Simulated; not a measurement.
# Zr6Tl6, r2SCAN: a self-consistent calculation at fixed positions

Program: an electronic-structure code (development build), plane waves with its own PAW datasets. The cell is a known structure type with other elements put in, then strained and with its atoms displaced. It was generated, and needn't be a real material.

## Input

Lengths are in Å, energies in eV and positions fractional. Keys for the starting density, mixing and convergence are left out.

```yaml
crystal:
  lattice:
    - [3.73796, 0.003862, 0.003381]
    - [1.86359, -5.209294, 0.000824]
    - [-0.012553, -0.002305, -13.889832]
  atoms:
    - { symbol: Zr, position: [0.093306, 0.85403, 0.882593] }
    - { symbol: Zr, position: [0.935035, 0.139983, 0.381545] }
    - { symbol: Zr, position: [0.897579, 0.134536, 0.107239] }
    - { symbol: Zr, position: [0.050766, 0.848595, 0.613216] }
    - { symbol: Zr, position: [0.417178, 0.202603, 0.748827] }
    - { symbol: Zr, position: [0.600727, 0.807874, 0.248425] }
    - { symbol: Tl, position: [0.687356, 0.649493, 0.756032] }
    - { symbol: Tl, position: [0.313772, 0.375792, 0.255263] }
    - { symbol: Tl, position: [0.646557, 0.716282, 0.450658] }
    - { symbol: Tl, position: [0.325472, 0.281693, 0.954692] }
    - { symbol: Tl, position: [0.363903, 0.293998, 0.541024] }
    - { symbol: Tl, position: [0.615423, 0.702438, 0.046338] }
kpoints:
  mp_grid: { grid: [5, 4, 2], shift: [0.0, 0.5, 0.5] }
magnetization:
  spin_polarized: false
scf:
  occupations: { method: methfessel_paxton, width: 0.034 }
  lower_state_search: "off"
hamiltonian:
  pseudopotentials: { kind: paw }
  xc: r2scan
basis:
  ecutwfc: 500
```

## Result

- Free energy: -93918.5369 eV per cell, -7826.5447 eV per atom (its zero depends on the PAW datasets)
- Energy extrapolated to zero smearing: -93918.5368 eV per cell
- Valence electrons: 150
- k-points at the start of the run: 20
- Spin: not polarised

Electrons near each atom are the smooth valence density's integral over a sphere (radii in Å: Zr 1.40, Tl 1.40). The spheres may overlap, only waves up to 11 Å⁻¹ are summed, and the values aren't ionic charges.

| Atom | Electrons |
|---|---|
| Zr 1 | 10.04 |
| Zr 2 | 10.03 |
| Zr 3 | 9.99 |
| Zr 4 | 9.97 |
| Zr 5 | 10.00 |
| Zr 6 | 10.06 |
| Tl 7 | 11.72 |
| Tl 8 | 11.64 |
| Tl 9 | 11.55 |
| Tl 10 | 11.56 |
| Tl 11 | 11.52 |
| Tl 12 | 11.55 |

Long-wave Fourier components of the smooth valence density, as its integral over the cell times exp(-iG·r), in electrons:

| h k l | d, Å | Re | Im |
|---|---|---|---|
| 0 0 1 | 13.890 | 0.40 | -0.43 |
| 0 0 2 | 6.945 | 0.45 | 2.44 |
| 0 1 0 | 5.211 | 5.42 | 1.62 |
| 0 1 1 | 4.880 | -5.14 | 0.37 |
| 0 1 -1 | 4.879 | 6.10 | -0.35 |
| 0 0 3 | 4.630 | 0.65 | -1.48 |
| 0 1 2 | 4.169 | 2.28 | -1.83 |
| 0 1 -2 | 4.168 | 1.41 | -1.57 |
| 1 0 0 | 3.521 | -13.5 | 0.08 |
| 1 1 0 | 3.516 | -12.3 | 1.70 |
| 0 0 4 | 3.473 | 16.6 | -3.75 |
| 0 1 3 | 3.462 | 4.92 | -3.31 |
| 0 1 -3 | 3.461 | -4.33 | -1.40 |
| 1 0 -1 | 3.414 | -8.51 | -2.24 |

This state isn't known to be the ground state.
